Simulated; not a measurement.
# Ca2H2I2, RPBE: a self-consistent calculation at fixed positions

Program: an electronic-structure code (development build), plane waves with its own PAW datasets. The cell is strained, with displaced atoms. It was generated, and needn't be a real material.

## Input

Lengths are in Å, energies in eV and positions fractional. Keys for the starting density, mixing and convergence are left out.

```yaml
crystal:
  lattice:
    - [4.097919, -0.018284, 0.047913]
    - [-0.018284, 4.122634, -0.07217]
    - [0.10523, -0.158504, 8.822844]
  atoms:
    - { symbol: Ca, position: [0.995644, 0.505729, 0.160061] }
    - { symbol: Ca, position: [0.499141, 0.978038, 0.836155] }
    - { symbol: H, position: [0.99863, 0.003856, 0.999587] }
    - { symbol: H, position: [0.500236, 0.502748, 0.002273] }
    - { symbol: I, position: [0.99927, 0.485346, 0.672535] }
    - { symbol: I, position: [0.495503, 0.0138, 0.328654] }
kpoints:
  mp_grid: { grid: [5, 5, 2], shift: [0.0, 0.0, 0.5] }
magnetization:
  spin_polarized: false
scf:
  occupations: { method: gaussian, width: 0.0457 }
  lower_state_search: "off"
hamiltonian:
  pseudopotentials: { kind: paw }
  xc: rpbe
basis:
  ecutwfc: 420
```

## Result

- Free energy: -18724.6768 eV per cell, -3120.7795 eV per atom (its zero depends on the PAW datasets)
- Energy extrapolated to zero smearing: -18724.6768 eV per cell
- Valence electrons: 56
- k-points at the start of the run: 25
- Spin: not polarised

Electrons near each atom are the smooth valence density's integral over a sphere (radii in Å: Ca 1.40, H 0.66, I 1.40). The spheres may overlap, only waves up to 11 Å⁻¹ are summed, and the values aren't ionic charges.

| Atom | Electrons |
|---|---|
| Ca 1 | 8.32 |
| Ca 2 | 8.32 |
| H 3 | 0.64 |
| H 4 | 0.64 |
| I 5 | 15.17 |
| I 6 | 15.17 |

Long-wave Fourier components of the smooth valence density, as its integral over the cell times exp(-iG·r), in electrons:

| h k l | d, Å | Re | Im |
|---|---|---|---|
| 0 0 1 | 8.817 | -3.40 | 0.15 |
| 0 0 2 | 4.409 | -19.1 | -0.06 |
| 0 1 0 | 4.121 | -0.05 | -1.06 |
| 1 0 0 | 4.097 | 0.00 | -0.13 |
| 0 1 -1 | 3.785 | 0.28 | 11.7 |
| 1 0 1 | 3.749 | 0.04 | 10.3 |
| 0 1 1 | 3.683 | -0.76 | -8.37 |
| 1 0 -1 | 3.683 | 0.37 | -9.79 |
| 0 1 -2 | 3.065 | 0.45 | -26.7 |
| 1 0 2 | 3.037 | 0.56 | -27.0 |
| 1 0 -2 | 2.967 | -0.33 | 26.6 |
| 0 1 2 | 2.959 | -0.62 | 27.0 |
| 0 0 3 | 2.939 | 10.3 | -0.65 |
| 1 -1 0 | 2.917 | -28.9 | 0.15 |

This state isn't known to be the ground state.
